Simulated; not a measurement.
# Cu2F4, PBE +U: a self-consistent calculation at fixed positions

Program: an electronic-structure code (development build), plane waves with its own PAW datasets. The cell is strained, with displaced atoms. It was generated, and needn't be a real material.

## Input

Lengths are in Å, energies in eV and positions fractional. Keys for the starting density, mixing and convergence are left out.

```yaml
crystal:
  lattice:
    - [3.496636, -0.087846, 0.097316]
    - [-0.121296, 4.418153, 0.153029]
    - [0.704102, 0.139463, 4.634469]
  atoms:
    - { symbol: Cu, position: [0.983591, 0.982134, 0.012885], spin: 1.0 }
    - { symbol: Cu, position: [0.407202, 0.507703, 0.467272], spin: -1.0 }
    - { symbol: F, position: [0.936372, 0.330268, 0.33557], spin: 0.0 }
    - { symbol: F, position: [0.586343, 0.781368, 0.217014], spin: 0.0 }
    - { symbol: F, position: [0.00204, 0.711755, 0.715233], spin: 0.0 }
    - { symbol: F, position: [0.456058, 0.148827, 0.783279], spin: 0.0 }
kpoints:
  mp_grid: { grid: [5, 4, 4], shift: [0.0, 0.0, 0.0] }
magnetization:
  spin_polarized: true
scf:
  occupations: { method: tetrahedron }
hamiltonian:
  pseudopotentials: { kind: paw }
  xc: pbe
  hubbard:
    projectors: all-electron-ortho-atomic
    sites: [{ species: Cu, l: d, u_eff: 4.18 }]
basis:
  ecutwfc: 420
```

## Result

- Free energy: -16478.9062 eV per cell, -2746.4844 eV per atom (its zero depends on the PAW datasets)
- Valence electrons: 66
- k-points at the start of the run: 42
- Spin: collinear
- Total spin moment of the cell: about 0.0 μB

Electrons near each atom are the smooth valence density's integral over a sphere (radii in Å: Cu 1.40, F 0.96). The spheres may overlap, only waves up to 11 Å⁻¹ are summed, and the values aren't ionic charges. The spin moments are the program's own, from other spheres that don't overlap.

| Atom | Electrons | Spin moment, μB |
|---|---|---|
| Cu 1 | 19.21 | 0.68 |
| Cu 2 | 19.37 | -0.70 |
| F 3 | 6.70 | -0.01 |
| F 4 | 6.93 | -0.02 |
| F 5 | 6.71 | 0.04 |
| F 6 | 6.69 | 0.03 |

Long-wave Fourier components of the smooth valence density, as its integral over the cell times exp(-iG·r), in electrons:

| h k l | d, Å | Re | Im |
|---|---|---|---|
| 0 0 1 | 4.604 | -1.72 | -3.87 |
| 0 1 0 | 4.406 | 0.34 | 4.31 |
| 1 0 0 | 3.437 | 3.05 | -3.15 |
| 0 1 1 | 3.301 | 32.5 | 7.64 |
| 0 1 -1 | 3.077 | 30.6 | -2.57 |
| 1 0 1 | 3.029 | 24.8 | 10.1 |
| 1 -1 0 | 2.797 | 19.6 | 6.27 |
| 1 1 0 | 2.631 | 15.8 | 9.01 |
| 1 0 -1 | 2.543 | 14.7 | 6.18 |
| 1 -1 1 | 2.507 | 22.7 | -12.7 |
| 1 1 1 | 2.485 | -12.8 | -6.89 |
| 0 0 2 | 2.302 | 9.24 | 5.10 |
| 1 -1 -1 | 2.289 | -11.9 | -3.67 |
| 0 2 0 | 2.203 | 12.5 | 0.73 |

This state isn't known to be the ground state.
